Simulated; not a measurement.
# Zn2S2Ca4, r2SCAN: a self-consistent calculation at fixed positions

Program: an electronic-structure code (development build), plane waves with its own PAW datasets. The cell is a known structure type with other elements put in, then strained and with its atoms displaced. It was generated, and needn't be a real material.

## Input

Lengths are in Å, energies in eV and positions fractional. Keys for the starting density, mixing and convergence are left out.

```yaml
crystal:
  lattice:
    - [1.814318, 3.168917, -0.006415]
    - [-1.840309, 3.183923, 0.012791]
    - [-0.109885, 0.02106, 21.095326]
  atoms:
    - { symbol: Zn, position: [0.331303, 0.332604, 0.754914] }
    - { symbol: Zn, position: [0.63338, 0.656792, 0.250833] }
    - { symbol: S, position: [0.045574, 0.019034, 0.996165] }
    - { symbol: S, position: [0.002057, 0.024092, 0.502581] }
    - { symbol: Ca, position: [0.402884, 0.298812, 0.083249] }
    - { symbol: Ca, position: [0.636341, 0.674344, 0.577652] }
    - { symbol: Ca, position: [0.359334, 0.345597, 0.425209] }
    - { symbol: Ca, position: [0.666731, 0.634881, 0.916936] }
kpoints:
  mp_grid: { grid: [6, 6, 1], shift: [0.5, 0.5, 0.0] }
magnetization:
  spin_polarized: false
scf:
  occupations: { method: fermi_dirac, width: 0.0342 }
  lower_state_search: "off"
hamiltonian:
  pseudopotentials: { kind: paw }
  xc: r2scan
basis:
  ecutwfc: 500
```

## Result

- Free energy: -15755.0813 eV per cell, -1969.3852 eV per atom (its zero depends on the PAW datasets)
- Energy extrapolated to zero smearing: -15755.0716 eV per cell
- Valence electrons: 76
- k-points at the start of the run: 18
- Spin: not polarised

Electrons near each atom are the smooth valence density's integral over a sphere (radii in Å: Zn 1.40, S 1.32, Ca 1.40). The spheres may overlap, only waves up to 11 Å⁻¹ are summed, and the values aren't ionic charges.

| Atom | Electrons |
|---|---|
| Zn 1 | 10.78 |
| Zn 2 | 10.78 |
| S 3 | 5.51 |
| S 4 | 5.58 |
| Ca 5 | 8.42 |
| Ca 6 | 8.57 |
| Ca 7 | 8.54 |
| Ca 8 | 8.51 |

Long-wave Fourier components of the smooth valence density, as its integral over the cell times exp(-iG·r), in electrons:

| h k l | d, Å | Re | Im |
|---|---|---|---|
| 0 0 1 | 21.094 | -0.11 | 0.38 |
| 0 0 2 | 10.547 | 8.25 | 0.72 |
| 0 0 3 | 7.032 | -3.10 | 0.74 |
| 0 0 4 | 5.274 | 17.4 | -1.14 |
| 0 0 5 | 4.219 | -0.59 | 0.31 |
| 0 0 6 | 3.516 | -35.7 | 2.83 |
| 0 1 0 | 3.179 | -14.8 | -1.90 |
| 1 1 0 | 3.176 | -8.36 | -2.47 |
| 1 0 0 | 3.156 | -19.4 | -0.37 |
| 0 1 1 | 3.148 | 5.65 | -1.66 |
| 1 1 1 | 3.142 | -5.38 | -3.13 |
| 1 1 -1 | 3.140 | 5.22 | 1.92 |
| 0 1 -1 | 3.139 | -4.99 | -1.30 |
| 1 0 -1 | 3.126 | -6.03 | -1.92 |

This state isn't known to be the ground state.
